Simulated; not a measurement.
# PClBa2, PBE: a self-consistent calculation at fixed positions

Program: an electronic-structure code (development build), plane waves with its own PAW datasets. The cell is strained, with displaced atoms. It was generated, and needn't be a real material.

## Input

Lengths are in Å, energies in eV and positions fractional. Keys for the starting density, mixing and convergence are left out.

```yaml
crystal:
  lattice:
    - [2.217707, 4.014853, 0.109611]
    - [-2.296323, 4.060242, -0.010816]
    - [-2.073263, 1.461779, 7.916622]
  atoms:
    - { symbol: P, position: [0.479214, 0.024495, 0.49978] }
    - { symbol: Cl, position: [0.992275, 0.992671, 0.997205] }
    - { symbol: Ba, position: [0.247279, 0.495872, 0.741451] }
    - { symbol: Ba, position: [0.745188, 0.500479, 0.257626] }
kpoints:
  mp_grid: { grid: [5, 5, 3], shift: [0.0, 0.0, 0.5] }
magnetization:
  spin_polarized: false
scf:
  occupations: { method: fermi_dirac }
  lower_state_search: "off"
hamiltonian:
  pseudopotentials: { kind: paw }
  xc: pbe
basis:
  ecutwfc: 420
```

## Result

- Free energy: -13740.7698 eV per cell, -3435.1924 eV per atom (its zero depends on the PAW datasets)
- Energy extrapolated to zero smearing: -13740.7655 eV per cell
- Valence electrons: 32
- k-points at the start of the run: 38
- Spin: not polarised

Electrons near each atom are the smooth valence density's integral over a sphere (radii in Å: P 1.39, Cl 1.28, Ba 1.40). The spheres may overlap, only waves up to 11 Å⁻¹ are summed, and the values aren't ionic charges.

| Atom | Electrons |
|---|---|
| P 1 | 4.34 |
| Cl 2 | 6.22 |
| Ba 3 | 7.36 |
| Ba 4 | 7.35 |

Long-wave Fourier components of the smooth valence density, as its integral over the cell times exp(-iG·r), in electrons:

| h k l | d, Å | Re | Im |
|---|---|---|---|
| 0 0 1 | 7.950 | 0.79 | 0.10 |
| 0 0 2 | 3.975 | -2.44 | 0.12 |
| 1 1 0 | 3.963 | 1.70 | 0.54 |
| 0 1 1 | 3.897 | 2.48 | 0.78 |
| 1 0 0 | 3.886 | 1.76 | -0.17 |
| 1 1 1 | 3.852 | -2.34 | 0.09 |
| 0 1 0 | 3.807 | -2.33 | -0.33 |
| 1 0 -1 | 3.648 | -2.20 | 0.29 |
| 1 0 1 | 3.353 | 14.7 | 0.81 |
| 1 1 -1 | 3.305 | 14.4 | 0.51 |
| 0 1 2 | 3.256 | 13.9 | 0.12 |
| 1 1 2 | 3.119 | 2.51 | 0.56 |
| 0 1 -1 | 3.104 | 2.01 | 0.41 |
| 1 0 -2 | 2.940 | 2.40 | -0.15 |

This state isn't known to be the ground state.
